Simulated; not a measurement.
# Sn4Pr2Ni4, PBE: a self-consistent calculation at fixed positions

Program: an electronic-structure code (development build), plane waves with its own PAW datasets. The cell is strained, with displaced atoms. It was generated, and needn't be a real material.

## Input

Lengths are in Å, energies in eV and positions fractional. Keys for the starting density, mixing and convergence are left out.

```yaml
crystal:
  lattice:
    - [-2.218172, 2.214852, 5.061407]
    - [4.435359, -0.003065, 0.00091]
    - [2.212041, 6.646614, -5.064987]
  atoms:
    - { symbol: Sn, position: [0.084591, 0.373722, 0.299587] }
    - { symbol: Sn, position: [0.556251, 0.374441, 0.810224] }
    - { symbol: Sn, position: [0.455449, 0.673769, 0.177006] }
    - { symbol: Sn, position: [0.920493, 0.606778, 0.686215] }
    - { symbol: Pr, position: [0.001327, 0.989009, 0.001351] }
    - { symbol: Pr, position: [0.461409, 0.003439, 0.466432] }
    - { symbol: Ni, position: [0.15805, 0.292841, 0.618941] }
    - { symbol: Ni, position: [0.638995, 0.256308, 0.140796] }
    - { symbol: Ni, position: [0.407616, 0.802294, 0.883577] }
    - { symbol: Ni, position: [0.859902, 0.734671, 0.360865] }
kpoints:
  mp_grid: { grid: [4, 5, 3], shift: [0.0, 0.0, 0.5] }
magnetization:
  spin_polarized: false
scf:
  occupations: { method: fermi_dirac }
  lower_state_search: "off"
hamiltonian:
  pseudopotentials: { kind: paw }
  xc: pbe
basis:
  ecutwfc: 420
```

## Result

- Free energy: -61326.3011 eV per cell, -6132.6301 eV per atom (its zero depends on the PAW datasets)
- Energy extrapolated to zero smearing: -61325.7949 eV per cell
- Valence electrons: 154
- k-points at the start of the run: 31
- Spin: not polarised

Electrons near each atom are the smooth valence density's integral over a sphere (radii in Å: Sn 1.40, Pr 1.40, Ni 1.38). The spheres may overlap, only waves up to 11 Å⁻¹ are summed, and the values aren't ionic charges.

| Atom | Electrons |
|---|---|
| Sn 1 | 12.65 |
| Sn 2 | 12.65 |
| Sn 3 | 12.74 |
| Sn 4 | 12.46 |
| Pr 5 | 10.37 |
| Pr 6 | 10.40 |
| Ni 7 | 17.60 |
| Ni 8 | 17.73 |
| Ni 9 | 17.75 |
| Ni 10 | 17.63 |

Long-wave Fourier components of the smooth valence density, as its integral over the cell times exp(-iG·r), in electrons:

| h k l | d, Å | Re | Im |
|---|---|---|---|
| 0 0 1 | 8.121 | 1.77 | -5.81 |
| 1 0 0 | 5.368 | -6.40 | 0.54 |
| 1 0 -1 | 5.063 | -44.2 | 6.37 |
| 0 1 0 | 4.063 | -12.3 | 0.94 |
| 1 -1 -1 | 4.062 | -15.2 | 0.39 |
| 0 0 2 | 4.060 | -16.7 | 0.69 |
| 1 0 1 | 4.058 | -9.85 | 3.15 |
| 1 -1 0 | 3.894 | -2.39 | -1.64 |
| 0 1 1 | 3.890 | 10.1 | 1.41 |
| 1 0 -2 | 3.685 | 1.86 | -2.93 |
| 0 1 -1 | 3.422 | 5.49 | 5.74 |
| 1 -1 -2 | 3.418 | -3.81 | 3.35 |
| 1 -1 1 | 3.137 | -10.8 | 2.73 |
| 0 1 2 | 3.132 | -8.46 | 12.1 |

This state isn't known to be the ground state.
